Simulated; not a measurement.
# Pt4Zr4Tl4, PBE: a self-consistent calculation at fixed positions

Program: an electronic-structure code (development build), plane waves with its own PAW datasets. The cell is a known structure type with other elements put in, then strained and with its atoms displaced. It was generated, and needn't be a real material.

## Input

Lengths are in Å, energies in eV and positions fractional. Keys for the starting density, mixing and convergence are left out.

```yaml
crystal:
  lattice:
    - [7.17736, 0.032875, 0.02976]
    - [0.019444, 4.275571, 0.038454]
    - [0.034011, 0.074307, 8.213968]
  atoms:
    - { symbol: Pt, position: [0.135989, 0.247026, 0.074213] }
    - { symbol: Pt, position: [0.356845, 0.748896, 0.551161] }
    - { symbol: Pt, position: [0.65143, 0.233388, 0.424113] }
    - { symbol: Pt, position: [0.844803, 0.749052, 0.921678] }
    - { symbol: Zr, position: [0.980246, 0.26452, 0.680491] }
    - { symbol: Zr, position: [0.484056, 0.732333, 0.184774] }
    - { symbol: Zr, position: [0.534471, 0.248218, 0.82043] }
    - { symbol: Zr, position: [0.990767, 0.738337, 0.317157] }
    - { symbol: Tl, position: [0.235403, 0.225993, 0.374947] }
    - { symbol: Tl, position: [0.234929, 0.705402, 0.901684] }
    - { symbol: Tl, position: [0.771803, 0.251181, 0.116677] }
    - { symbol: Tl, position: [0.719878, 0.772233, 0.613032] }
kpoints:
  mp_grid: { grid: [3, 4, 3], shift: [0.5, 0.5, 0.5] }
magnetization:
  spin_polarized: false
scf:
  occupations: { method: fermi_dirac }
  lower_state_search: "off"
hamiltonian:
  pseudopotentials: { kind: paw }
  xc: pbe
basis:
  ecutwfc: 420
```

## Result

- Free energy: -112605.3221 eV per cell, -9383.7768 eV per atom (its zero depends on the PAW datasets)
- Energy extrapolated to zero smearing: -112605.1400 eV per cell
- Valence electrons: 172
- k-points at the start of the run: 18
- Spin: not polarised

Electrons near each atom are the smooth valence density's integral over a sphere (radii in Å: Pt 1.40, Zr 1.40, Tl 1.40). The spheres may overlap, only waves up to 11 Å⁻¹ are summed, and the values aren't ionic charges.

| Atom | Electrons |
|---|---|
| Pt 1 | 17.11 |
| Pt 2 | 16.91 |
| Pt 3 | 16.99 |
| Pt 4 | 16.98 |
| Zr 5 | 9.83 |
| Zr 6 | 9.81 |
| Zr 7 | 9.82 |
| Zr 8 | 9.89 |
| Tl 9 | 11.69 |
| Tl 10 | 11.59 |
| Tl 11 | 11.69 |
| Tl 12 | 11.75 |

Long-wave Fourier components of the smooth valence density, as its integral over the cell times exp(-iG·r), in electrons:

| h k l | d, Å | Re | Im |
|---|---|---|---|
| 0 0 1 | 8.213 | -0.04 | -3.94 |
| 1 0 0 | 7.177 | 1.98 | 4.59 |
| 1 0 1 | 5.426 | 14.8 | -1.86 |
| 1 0 -1 | 5.383 | 26.8 | 1.31 |
| 0 1 0 | 4.275 | -0.58 | -0.29 |
| 0 0 2 | 4.106 | 19.1 | 3.20 |
| 0 1 1 | 3.820 | -21.9 | -2.83 |
| 0 1 -1 | 3.764 | 12.7 | 0.30 |
| 1 1 0 | 3.687 | 1.49 | -1.50 |
| 1 -1 0 | 3.658 | -4.25 | 7.52 |
| 2 0 0 | 3.588 | -17.9 | -3.26 |
| 1 0 2 | 3.577 | -1.54 | -4.24 |
| 1 0 -2 | 3.552 | -1.57 | -3.38 |
| 1 1 1 | 3.389 | -13.6 | 0.48 |

This state isn't known to be the ground state.
